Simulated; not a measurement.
# Tl3NbS4, PBE: a self-consistent calculation at fixed positions

Program: an electronic-structure code (development build), plane waves with its own PAW datasets. The cell is a known structure type with other elements put in, then strained and with its atoms displaced. It was generated, and needn't be a real material.

## Input

Lengths are in Å, energies in eV and positions fractional. Keys for the starting density, mixing and convergence are left out.

```yaml
crystal:
  lattice:
    - [6.167963, 0.130442, -0.007517]
    - [0.130442, 5.998666, -0.117034]
    - [-0.007517, -0.117034, 6.026061]
  atoms:
    - { symbol: Tl, position: [0.520909, 0.985903, 0.004168] }
    - { symbol: Tl, position: [0.946955, 0.466929, 0.007178] }
    - { symbol: Tl, position: [0.04711, 0.98669, 0.481426] }
    - { symbol: Nb, position: [0.021787, 0.012697, 0.994828] }
    - { symbol: S, position: [0.27724, 0.223659, 0.2289] }
    - { symbol: S, position: [0.260932, 0.780321, 0.793321] }
    - { symbol: S, position: [0.743442, 0.802754, 0.21392] }
    - { symbol: S, position: [0.732014, 0.291584, 0.700895] }
kpoints:
  mp_grid: { grid: [3, 3, 3], shift: [0.0, 0.0, 0.0] }
magnetization:
  spin_polarized: false
scf:
  occupations: { method: tetrahedron }
  lower_state_search: "off"
hamiltonian:
  pseudopotentials: { kind: paw }
  xc: pbe
basis:
  ecutwfc: 420
```

## Result

- Free energy: -42489.2695 eV per cell, -5311.1587 eV per atom (its zero depends on the PAW datasets)
- Valence electrons: 76
- k-points at the start of the run: 14
- Spin: not polarised

Electrons near each atom are the smooth valence density's integral over a sphere (radii in Å: Tl 1.40, Nb 1.40, S 1.32). The spheres may overlap, only waves up to 11 Å⁻¹ are summed, and the values aren't ionic charges.

| Atom | Electrons |
|---|---|
| Tl 1 | 11.73 |
| Tl 2 | 11.43 |
| Tl 3 | 11.40 |
| Nb 4 | 11.47 |
| S 5 | 5.44 |
| S 6 | 5.48 |
| S 7 | 5.60 |
| S 8 | 5.19 |

Long-wave Fourier components of the smooth valence density, as the integral over the cell of the density times exp(-iG·r), in electrons:

| h k l | d, Å | Re | Im |
|---|---|---|---|
| 1 0 0 | 6.164 | 18.7 | 0.45 |
| 0 0 1 | 6.023 | 23.1 | -1.91 |
| 0 1 0 | 5.991 | 23.6 | -1.51 |
| 1 1 0 | 4.391 | 0.98 | -8.84 |
| 0 1 -1 | 4.332 | 1.16 | 2.82 |
| 1 0 -1 | 4.310 | 0.06 | 4.46 |
| 1 0 1 | 4.305 | -0.35 | 2.87 |
| 1 -1 0 | 4.207 | -0.61 | -4.89 |
| 0 1 1 | 4.167 | 0.76 | -2.80 |
| 1 1 -1 | 3.599 | -18.5 | -16.6 |
| 1 1 1 | 3.500 | -14.2 | 8.73 |
| 1 -1 1 | 3.493 | -12.7 | -8.52 |
| 1 -1 -1 | 3.407 | -15.0 | 15.4 |
| 2 0 0 | 3.082 | 14.4 | -2.88 |

This state isn't known to be the ground state.
